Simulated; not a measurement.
# Rh3Hf, HSE06: a self-consistent calculation at fixed positions

Program: an electronic-structure code (development build), plane waves with its own PAW datasets. The cell is strained, with displaced atoms. It was generated, and needn't be a real material.

## Input

Lengths are in Å, energies in eV and positions fractional. Keys for the starting density, mixing and convergence are left out.

```yaml
crystal:
  lattice:
    - [3.901153, -0.022941, 0.013917]
    - [-0.022941, 3.896668, 0.037837]
    - [0.013917, 0.037837, 3.943936]
  atoms:
    - { symbol: Rh, position: [0.009034, 0.487017, 0.530813] }
    - { symbol: Rh, position: [0.508441, 0.996937, 0.511314] }
    - { symbol: Rh, position: [0.465009, 0.511938, 0.988228] }
    - { symbol: Hf, position: [0.054433, 0.999437, 0.953008] }
kpoints:
  mp_grid: { grid: [3, 3, 3], shift: [0, 0, 0] }
magnetization:
  spin_polarized: false
scf:
  occupations: { method: fermi_dirac }
hamiltonian:
  pseudopotentials: { kind: paw }
  xc: hse06
basis:
  ecutwfc: 420
```

## Result

The hybrid ran on the mesh above. Its free energy and density were then corrected to a 5×5×5 mesh, by adding the change that a PBE run showed between the two meshes.

- Free energy: -34938.3482 eV per cell, -8734.5871 eV per atom (its zero depends on the PAW datasets)
- Valence electrons: 77
- k-points at the start of the run: 14
- Spin: not polarised

Electrons near each atom are the smooth valence density's integral over a sphere (radii in Å: Rh 1.40, Hf 1.40). The spheres may overlap, only waves up to 11 Å⁻¹ are summed, and the values aren't ionic charges.

| Atom | Electrons |
|---|---|
| Rh 1 | 16.58 |
| Rh 2 | 16.55 |
| Rh 3 | 16.61 |
| Hf 4 | 24.39 |

Long-wave Fourier components of the smooth valence density, as its integral over the cell times exp(-iG·r), in electrons:

| h k l | d, Å | Re | Im |
|---|---|---|---|
| 0 0 1 | 3.943 | 6.63 | 10.3 |
| 1 0 0 | 3.901 | 6.38 | -9.65 |
| 0 1 0 | 3.896 | 7.32 | 0.23 |
| 0 1 1 | 2.799 | 5.68 | 4.32 |
| 1 0 1 | 2.783 | 7.12 | -2.44 |
| 1 -1 0 | 2.773 | 5.16 | -0.57 |
| 1 0 -1 | 2.763 | 3.40 | -12.5 |
| 0 1 -1 | 2.745 | 5.49 | -1.44 |
| 1 1 0 | 2.740 | 5.39 | -3.92 |
| 1 -1 -1 | 2.278 | 34.9 | -6.11 |
| 1 1 1 | 2.270 | 37.4 | -1.04 |
| 1 -1 1 | 2.259 | 36.4 | -1.55 |
| 1 1 -1 | 2.231 | 34.1 | -5.51 |
| 0 0 2 | 1.972 | 28.8 | 4.20 |

This state isn't known to be the ground state.
